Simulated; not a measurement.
# Cd4P6Br2, PBE with spin-orbit coupling: a self-consistent calculation at fixed positions

Program: an electronic-structure code (development build), plane waves with its own PAW datasets. The cell matches entry 1001296 of the Crystallography Open Database, at 1.008 times its volume per atom.

## Input

Lengths are in Å, energies in eV and positions fractional. Keys for the starting density, mixing and convergence are left out.

```yaml
crystal:
  lattice:
    - [4.0487, 4.555476, 0.0]
    - [4.0487, -4.555476, 0.0]
    - [1.350502, 0.0, -7.431311]
  atoms:
    - { symbol: Cd, position: [0.147, 0.853, 0.0] }
    - { symbol: Cd, position: [0.853, 0.147, 0.5] }
    - { symbol: Cd, position: [0.651, 0.357, 0.92] }
    - { symbol: Cd, position: [0.357, 0.651, 0.42] }
    - { symbol: P, position: [0.168, 0.092, 0.685] }
    - { symbol: P, position: [0.092, 0.168, 0.185] }
    - { symbol: P, position: [0.042, 0.458, 0.995] }
    - { symbol: P, position: [0.458, 0.042, 0.495] }
    - { symbol: P, position: [0.418, 0.338, 0.21] }
    - { symbol: P, position: [0.338, 0.418, 0.71] }
    - { symbol: Br, position: [0.623, 0.875, 0.93] }
    - { symbol: Br, position: [0.875, 0.623, 0.43] }
kpoints:
  mp_grid: { grid: [3, 3, 3], shift: [0.5, 0.5, 0.0] }
magnetization:
  noncollinear: true
  spin_orbit: true
scf:
  occupations: { method: fermi_dirac }
hamiltonian:
  pseudopotentials: { kind: paw_fr }
  xc: pbe
basis:
  ecutwfc: 420
```

## Result

- Free energy: -43131.8515 eV per cell, -3594.3210 eV per atom (its zero depends on the PAW datasets)
- Energy extrapolated to zero smearing: -43131.8506 eV per cell
- Valence electrons: 124
- k-points at the start of the run: 10
- Spin: spinor wavefunctions, with every site's spin moment under 0.01 μB

Electrons near each atom are the smooth valence density's integral over a sphere (radii in Å: Cd 1.40, P 1.39, Br 1.40). The spheres may overlap, only waves up to 11 Å⁻¹ are summed, and the values aren't ionic charges.

| Atom | Electrons |
|---|---|
| Cd 1 | 18.81 |
| Cd 2 | 18.81 |
| Cd 3 | 18.79 |
| Cd 4 | 18.79 |
| P 5 | 4.76 |
| P 6 | 4.76 |
| P 7 | 4.56 |
| P 8 | 4.56 |
| P 9 | 4.55 |
| P 10 | 4.55 |
| Br 11 | 6.06 |
| Br 12 | 6.06 |

Long-wave Fourier components of the smooth valence density, as the integral over the cell of the density times exp(-iG·r), in electrons:

| h k l | d, Å | Re | Im |
|---|---|---|---|
| 0 1 0 | 5.997 | -0.33 | -4.15 |
| 1 0 0 | 5.997 | -0.33 | -4.15 |
| 0 1 1 | 5.008 | 10.0 | 5.14 |
| 1 0 1 | 5.008 | -10.0 | -5.14 |
| 1 -1 0 | 4.556 | -12.4 | 0.00 |
| 0 1 -1 | 4.387 | -11.1 | 0.30 |
| 1 0 -1 | 4.387 | 11.1 | -0.30 |
| 1 1 0 | 3.983 | 48.3 | -1.65 |
| 1 -1 1 | 3.884 | 10.5 | -45.4 |
| 1 -1 -1 | 3.884 | -10.5 | -45.4 |
| 0 0 2 | 3.716 | 48.8 | 25.9 |
| 0 1 2 | 3.368 | 1.08 | -8.46 |
| 1 0 2 | 3.368 | 1.08 | -8.46 |
| 0 2 0 | 2.999 | -11.6 | 0.29 |

This state isn't known to be the ground state.
